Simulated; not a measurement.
# Pt2DySi2, PBE: a self-consistent calculation at fixed positions

Program: an electronic-structure code (development build), plane waves with its own PAW datasets. The cell matches entry 1525173 of the Crystallography Open Database, at 0.997 times its volume per atom.

## Input

Lengths are in Å, energies in eV and positions fractional. Keys for the starting density, mixing and convergence are left out.

```yaml
crystal:
  lattice:
    - [0.0, 4.14747, 0.0]
    - [4.14747, 0.0, 0.0]
    - [2.073735, 2.073735, -4.899649]
  atoms:
    - { symbol: Pt, position: [0.75, 0.25, 0.5] }
    - { symbol: Pt, position: [0.25, 0.75, 0.5] }
    - { symbol: Dy, position: [0.0, 0.0, 0.0] }
    - { symbol: Si, position: [0.375, 0.375, 0.25] }
    - { symbol: Si, position: [0.625, 0.625, 0.75] }
kpoints:
  mp_grid: { grid: [5, 5, 4], shift: [0.5, 0.5, 0.0] }
magnetization:
  spin_polarized: false
scf:
  occupations: { method: fermi_dirac }
  lower_state_search: "off"
hamiltonian:
  pseudopotentials: { kind: paw }
  xc: pbe
basis:
  ecutwfc: 420
```

## Result

- Free energy: -36924.3183 eV per cell, -7384.8637 eV per atom (its zero depends on the PAW datasets)
- Energy extrapolated to zero smearing: -36923.9050 eV per cell
- Valence electrons: 64
- k-points at the start of the run: 33
- Spin: not polarised

Electrons near each atom are the smooth valence density's integral over a sphere (radii in Å: Pt 1.40, Dy 1.40, Si 1.40). The spheres may overlap, only waves up to 11 Å⁻¹ are summed, and the values aren't ionic charges.

| Atom | Electrons |
|---|---|
| Pt 1 | 17.33 |
| Pt 2 | 17.33 |
| Dy 3 | 17.90 |
| Si 4 | 3.94 |
| Si 5 | 3.94 |

Long-wave Fourier components of the smooth valence density, as its integral over the cell times exp(-iG·r), in electrons:

| h k l | d, Å | Re | Im |
|---|---|---|---|
| 0 0 1 | 4.900 | -13.0 | 0.00 |
| 0 1 0 | 3.820 | 12.1 | 0.00 |
| 0 1 1 | 3.820 | 12.1 | 0.00 |
| 1 0 0 | 3.820 | 12.1 | 0.00 |
| 1 0 1 | 3.820 | 12.1 | 0.00 |
| 1 1 1 | 2.933 | -6.85 | 0.00 |
| 1 -1 0 | 2.933 | -6.85 | 0.00 |
| 0 1 2 | 2.566 | 12.0 | 0.00 |
| 0 1 -1 | 2.566 | 12.0 | 0.00 |
| 1 0 2 | 2.566 | 12.0 | 0.00 |
| 1 0 -1 | 2.566 | 12.0 | 0.00 |
| 1 1 0 | 2.516 | 28.9 | 0.00 |
| 1 1 2 | 2.516 | 28.9 | 0.00 |
| 1 -1 1 | 2.516 | 28.9 | 0.00 |

This state isn't known to be the ground state.
